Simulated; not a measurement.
# CuYbO2, ωPBEh: a self-consistent calculation at fixed positions

Program: an electronic-structure code (development build), plane waves with its own PAW datasets. The cell is a known structure type with other elements put in, at an estimated volume. It was generated, and needn't be a real material.

## Input

Lengths are in Å, energies in eV and positions fractional. Keys for the starting density, mixing and convergence are left out.

```yaml
crystal:
  lattice:
    - [1.695428, 2.936565, 0.0]
    - [-1.695428, 2.936565, 0.0]
    - [0.0, -1.95771, 5.315143]
  atoms:
    - { symbol: Cu, position: [0.0, 0.0, 0.0], spin: 1.0 }
    - { symbol: Yb, position: [0.5, 0.5, 0.5], spin: -1.0 }
    - { symbol: O, position: [0.108, 0.108, 0.324] }
    - { symbol: O, position: [0.892, 0.892, 0.676] }
kpoints:
  mp_grid: { grid: [6, 6, 4], shift: [0, 0, 0] }
magnetization:
  spin_polarized: true
scf:
  occupations: { method: fermi_dirac }
hamiltonian:
  pseudopotentials: { kind: paw }
  xc: wpbeh
basis:
  ecutwfc: 420
```

## Result

- Free energy: -21548.4908 eV per cell, -5387.1227 eV per atom (its zero depends on the PAW datasets)
- Energy extrapolated to zero smearing: -21548.4908 eV per cell
- Valence electrons: 55
- k-points at the start of the run: 47
- Spin: collinear
- Total spin moment of the cell: about -1.0 μB

Electrons near each atom are the smooth valence density's integral over a sphere (radii in Å: Cu 1.40, Yb 1.40, O 0.95). The spheres may overlap, only waves up to 11 Å⁻¹ are summed, and the values aren't ionic charges. The spin moments are the program's own, from other spheres that don't overlap.

| Atom | Electrons | Spin moment, μB |
|---|---|---|
| Cu 1 | 19.66 | -0.01 |
| Yb 2 | 22.35 | -0.97 |
| O 3 | 5.91 | -0.01 |
| O 4 | 5.91 | -0.01 |

Long-wave Fourier components of the smooth valence density, as its integral over the cell times exp(-iG·r), in electrons:

| h k l | d, Å | Re | Im |
|---|---|---|---|
| 0 0 1 | 5.315 | -8.39 | 0.00 |
| 1 1 -1 | 2.888 | 5.34 | 0.00 |
| 0 1 0 | 2.888 | 5.34 | 0.00 |
| 1 0 0 | 2.888 | 5.34 | 0.00 |
| 1 1 0 | 2.756 | 31.2 | 0.00 |
| 0 1 -1 | 2.756 | 31.2 | 0.00 |
| 1 0 -1 | 2.756 | 31.2 | 0.00 |
| 0 0 2 | 2.658 | 24.0 | 0.00 |
| 1 1 -2 | 2.364 | 19.8 | 0.00 |
| 0 1 1 | 2.364 | 19.8 | 0.00 |
| 1 0 1 | 2.364 | 19.8 | 0.00 |
| 0 1 -2 | 2.160 | -7.24 | 0.00 |
| 1 0 -2 | 2.160 | -7.24 | 0.00 |
| 1 1 1 | 2.160 | -7.24 | 0.00 |

This state isn't known to be the ground state.
